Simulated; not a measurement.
# LaRh3B, PBE: a self-consistent calculation at fixed positions

Program: an electronic-structure code (development build), plane waves with its own PAW datasets. The cell matches entry 1511210 of the Crystallography Open Database, at 0.991 times its volume per atom.

## Input

Lengths are in Å, energies in eV and positions fractional. Keys for the starting density, mixing and convergence are left out.

```yaml
crystal:
  lattice:
    - [4.243788, 0.0, 0.0]
    - [0.0, 4.243788, 0.0]
    - [0.0, 0.0, 4.243788]
  atoms:
    - { symbol: La, position: [0.0, 0.0, 0.0] }
    - { symbol: Rh, position: [0.0, 0.5, 0.5] }
    - { symbol: Rh, position: [0.5, 0.0, 0.5] }
    - { symbol: Rh, position: [0.5, 0.5, 0.0] }
    - { symbol: B, position: [0.5, 0.5, 0.5] }
kpoints:
  mp_grid: { grid: [4, 4, 4], shift: [0.0, 0.0, 0.0] }
magnetization:
  spin_polarized: false
scf:
  occupations: { method: fermi_dirac }
  lower_state_search: "off"
hamiltonian:
  pseudopotentials: { kind: paw }
  xc: pbe
basis:
  ecutwfc: 420
```

## Result

- Free energy: -25618.1356 eV per cell, -5123.6271 eV per atom (its zero depends on the PAW datasets)
- Energy extrapolated to zero smearing: -25618.0925 eV per cell
- Valence electrons: 65
- k-points at the start of the run: 10
- Spin: not polarised

Electrons near each atom are the smooth valence density's integral over a sphere (radii in Å: La 1.40, Rh 1.40, B 1.15). The spheres may overlap, only waves up to 11 Å⁻¹ are summed, and the values aren't ionic charges.

| Atom | Electrons |
|---|---|
| La 1 | 8.41 |
| Rh 2 | 16.45 |
| Rh 3 | 16.45 |
| Rh 4 | 16.45 |
| B 5 | 3.30 |

Long-wave Fourier components of the smooth valence density, as its integral over the cell times exp(-iG·r), in electrons:

| h k l | d, Å | Re | Im |
|---|---|---|---|
| 0 0 1 | 4.244 | -8.93 | 0.00 |
| 0 1 0 | 4.244 | -8.93 | 0.00 |
| 1 0 0 | 4.244 | -8.93 | 0.00 |
| 0 1 1 | 3.001 | -5.38 | 0.00 |
| 0 1 -1 | 3.001 | -5.38 | 0.00 |
| 1 0 1 | 3.001 | -5.38 | 0.00 |
| 1 0 -1 | 3.001 | -5.38 | 0.00 |
| 1 1 0 | 3.001 | -5.38 | 0.00 |
| 1 -1 0 | 3.001 | -5.38 | 0.00 |
| 1 1 1 | 2.450 | 27.9 | 0.00 |
| 1 1 -1 | 2.450 | 27.9 | 0.00 |
| 1 -1 1 | 2.450 | 27.9 | 0.00 |
| 1 -1 -1 | 2.450 | 27.9 | 0.00 |
| 0 0 2 | 2.122 | 24.1 | 0.00 |

This state isn't known to be the ground state.
